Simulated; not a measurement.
# Mn2Br6Rb2, PBE: a self-consistent calculation at fixed positions

Program: an electronic-structure code (development build), plane waves with its own PAW datasets. The cell is strained, with displaced atoms. It was generated, and needn't be a real material.

## Input

Lengths are in Å, energies in eV and positions fractional. Keys for the starting density, mixing and convergence are left out.

```yaml
crystal:
  lattice:
    - [3.797273, 6.354567, -0.054929]
    - [-3.751753, 6.328286, -0.019733]
    - [-0.029562, -0.036207, 6.185307]
  atoms:
    - { symbol: Mn, position: [0.988345, 0.998462, 0.993304] }
    - { symbol: Mn, position: [0.01845, 0.976037, 0.499716] }
    - { symbol: Br, position: [0.134902, 0.182397, 0.239978] }
    - { symbol: Br, position: [0.838433, 0.345962, 0.754304] }
    - { symbol: Br, position: [0.681292, 0.165781, 0.230901] }
    - { symbol: Br, position: [0.819298, 0.824937, 0.750583] }
    - { symbol: Br, position: [0.181679, 0.674733, 0.247244] }
    - { symbol: Br, position: [0.338082, 0.84487, 0.731702] }
    - { symbol: Rb, position: [0.325689, 0.343124, 0.748698] }
    - { symbol: Rb, position: [0.659901, 0.670356, 0.257492] }
kpoints:
  mp_grid: { grid: [3, 3, 3], shift: [0.0, 0.0, 0.0] }
magnetization:
  spin_polarized: false
scf:
  occupations: { method: fermi_dirac }
  lower_state_search: "off"
hamiltonian:
  pseudopotentials: { kind: paw }
  xc: pbe
basis:
  ecutwfc: 420
```

## Result

- Free energy: -31038.6134 eV per cell, -3103.8613 eV per atom (its zero depends on the PAW datasets)
- Energy extrapolated to zero smearing: -31038.4230 eV per cell
- Valence electrons: 90
- k-points at the start of the run: 14
- Spin: not polarised

Electrons near each atom are the smooth valence density's integral over a sphere (radii in Å: Mn 1.40, Br 1.40, Rb 1.40). The spheres may overlap, only waves up to 11 Å⁻¹ are summed, and the values aren't ionic charges.

| Atom | Electrons |
|---|---|
| Mn 1 | 14.17 |
| Mn 2 | 14.14 |
| Br 3 | 6.08 |
| Br 4 | 6.05 |
| Br 5 | 6.09 |
| Br 6 | 6.06 |
| Br 7 | 6.10 |
| Br 8 | 6.08 |
| Rb 9 | 7.43 |
| Rb 10 | 7.44 |

Long-wave Fourier components of the smooth valence density, as its integral over the cell times exp(-iG·r), in electrons:

| h k l | d, Å | Re | Im |
|---|---|---|---|
| 1 0 0 | 6.506 | 26.3 | 0.04 |
| 0 1 0 | 6.467 | 24.9 | 2.54 |
| 1 1 0 | 6.341 | 25.7 | -0.50 |
| 0 0 1 | 6.185 | 0.26 | 0.60 |
| 1 0 -1 | 4.515 | -1.96 | 3.10 |
| 0 1 1 | 4.474 | 2.27 | -3.23 |
| 0 1 -1 | 4.465 | -1.68 | -3.17 |
| 1 1 -1 | 4.454 | 2.62 | 3.75 |
| 1 0 1 | 4.452 | 3.10 | 2.85 |
| 1 1 1 | 4.402 | -2.25 | -0.81 |
| 1 -1 0 | 3.774 | 25.0 | 0.07 |
| 2 1 0 | 3.699 | 25.5 | -0.94 |
| 1 2 0 | 3.677 | 25.3 | 2.59 |
| 2 0 0 | 3.253 | 6.96 | -1.17 |

This state isn't known to be the ground state.
